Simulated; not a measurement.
# Hg2Br2Se2, a composed functional: a self-consistent calculation at fixed positions

Program: an electronic-structure code (development build), plane waves with its own PAW datasets. The cell is a known structure type with other elements put in, at an estimated volume. It was generated, and needn't be a real material.

## Input

Lengths are in Å, energies in eV and positions fractional. Keys for the starting density, mixing and convergence are left out.

```yaml
crystal:
  lattice:
    - [6.299798, 0.0, 0.0]
    - [0.0, 4.317839, 0.0]
    - [-0.204668, 0.0, 8.815319]
  atoms:
    - { symbol: Hg, position: [0.049, 0.25, 0.202] }
    - { symbol: Hg, position: [0.951, 0.75, 0.798] }
    - { symbol: Br, position: [0.737, 0.25, 0.027] }
    - { symbol: Br, position: [0.263, 0.75, 0.973] }
    - { symbol: Se, position: [0.351, 0.25, 0.364] }
    - { symbol: Se, position: [0.649, 0.75, 0.636] }
kpoints:
  mp_grid: { grid: [3, 4, 2], shift: [0.5, 0.0, 0.0] }
magnetization:
  spin_polarized: false
scf:
  occupations: { method: fermi_dirac, width: 0.0932 }
  lower_state_search: "off"
hamiltonian:
  pseudopotentials: { kind: paw }
  xc: { exchange: { rpbe: 0.78, pbe: 0.22 }, correlation: pbe }
basis:
  ecutwfc: 420
```

## Result

- Free energy: -44172.9763 eV per cell, -7362.1627 eV per atom (its zero depends on the PAW datasets)
- Energy extrapolated to zero smearing: -44172.8606 eV per cell
- Valence electrons: 86
- k-points at the start of the run: 12
- Spin: not polarised

Electrons near each atom are the smooth valence density's integral over a sphere (radii in Å: Hg 1.40, Br 1.40, Se 1.40). The spheres may overlap, only waves up to 11 Å⁻¹ are summed, and the values aren't ionic charges.

| Atom | Electrons |
|---|---|
| Hg 1 | 18.64 |
| Hg 2 | 18.64 |
| Br 3 | 6.07 |
| Br 4 | 6.07 |
| Se 5 | 14.83 |
| Se 6 | 14.83 |

Long-wave Fourier components of the smooth valence density, as its integral over the cell times exp(-iG·r), in electrons:

| h k l | d, Å | Re | Im |
|---|---|---|---|
| 0 0 1 | 8.815 | 3.66 | 0.00 |
| 1 0 0 | 6.298 | 15.5 | 0.00 |
| 1 0 -1 | 5.182 | 44.1 | 0.00 |
| 1 0 1 | 5.069 | -5.36 | 0.00 |
| 0 0 2 | 4.408 | -20.7 | 0.00 |
| 0 1 1 | 3.878 | -48.4 | 0.00 |
| 0 1 -1 | 3.878 | 48.4 | 0.00 |
| 1 0 -2 | 3.651 | -37.9 | 0.00 |
| 1 0 2 | 3.572 | -3.79 | 0.00 |
| 1 1 0 | 3.561 | -20.4 | 0.00 |
| 1 -1 0 | 3.561 | 20.4 | 0.00 |
| 1 1 -1 | 3.317 | 30.5 | 0.00 |
| 1 -1 -1 | 3.317 | -30.5 | 0.00 |
| 1 1 1 | 3.287 | 2.16 | 0.00 |

This state isn't known to be the ground state.
